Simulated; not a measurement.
# Ge2B5V2Si, r2SCAN with spin-orbit coupling: a self-consistent calculation at fixed positions

Program: an electronic-structure code (development build), plane waves with its own PAW datasets. The cell is a crystal's, with a point defect. It was generated, and needn't be a real material.

## Input

Lengths are in Å, energies in eV and positions fractional. Keys for the starting density, mixing and convergence are left out.

```yaml
crystal:
  lattice:
    - [3.222631, -0.006905, 0.030271]
    - [1.631248, -9.282728, 0.040533]
    - [-0.029673, 0.008625, -3.180367]
  atoms:
    - { symbol: Ge, position: [0.237342, 0.585412, 0.737585] }
    - { symbol: Ge, position: [0.805295, 0.411242, 0.274732] }
    - { symbol: B, position: [0.667417, 0.686527, 0.75533] }
    - { symbol: B, position: [0.351109, 0.303264, 0.231353] }
    - { symbol: V, position: [0.932906, 0.141044, 0.745815] }
    - { symbol: V, position: [0.048667, 0.855609, 0.205905] }
    - { symbol: Si, position: [0.274716, 0.343866, 0.751954] }
    - { symbol: B, position: [0.672054, 0.646475, 0.255591] }
    - { symbol: B, position: [0.522102, 0.952501, 0.724296] }
    - { symbol: B, position: [0.46029, 0.040238, 0.251753] }
kpoints:
  mp_grid: { grid: [6, 2, 6], shift: [0.5, 0.0, 0.0] }
magnetization:
  noncollinear: true
  spin_orbit: true
scf:
  occupations: { method: fermi_dirac }
hamiltonian:
  pseudopotentials: { kind: paw_fr }
  xc: r2scan
basis:
  ecutwfc: 500
```

## Result

- Free energy: -15842.7764 eV per cell, -1584.2776 eV per atom (its zero depends on the PAW datasets)
- Energy extrapolated to zero smearing: -15842.6807 eV per cell
- Valence electrons: 73
- k-points at the start of the run: 36
- Spin: spinor wavefunctions, with every site's spin moment under 0.01 μB

Electrons near each atom are the smooth valence density's integral over a sphere (radii in Å: Ge 1.40, B 1.15, V 1.40, Si 1.40). The spheres may overlap, only waves up to 11 Å⁻¹ are summed, and the values aren't ionic charges.

| Atom | Electrons |
|---|---|
| Ge 1 | 14.16 |
| Ge 2 | 14.39 |
| B 3 | 3.76 |
| B 4 | 4.15 |
| V 5 | 12.39 |
| V 6 | 12.19 |
| Si 7 | 5.72 |
| B 8 | 3.48 |
| B 9 | 3.01 |
| B 10 | 3.03 |

Long-wave Fourier components of the smooth valence density, as its integral over the cell times exp(-iG·r), in electrons:

| h k l | d, Å | Re | Im |
|---|---|---|---|
| 0 1 0 | 9.279 | -7.68 | -0.78 |
| 0 2 0 | 4.640 | 5.10 | 0.31 |
| 0 0 1 | 3.180 | -0.23 | 0.25 |
| 1 1 0 | 3.177 | 14.8 | -0.46 |
| 1 0 0 | 3.172 | 14.8 | 0.30 |
| 0 3 0 | 3.093 | -6.57 | 0.26 |
| 0 1 -1 | 3.013 | 1.56 | 1.90 |
| 0 1 1 | 3.003 | 4.26 | 2.38 |
| 1 2 0 | 2.863 | -9.54 | 2.19 |
| 1 -1 0 | 2.853 | -5.14 | 2.05 |
| 0 2 -1 | 2.630 | -30.6 | 0.89 |
| 0 2 1 | 2.616 | 27.1 | 2.26 |
| 1 3 0 | 2.438 | 4.47 | -2.78 |
| 1 -2 0 | 2.428 | 5.56 | -3.08 |

A later search on this cell and these settings reached a lower state, so the state above isn't the ground state.
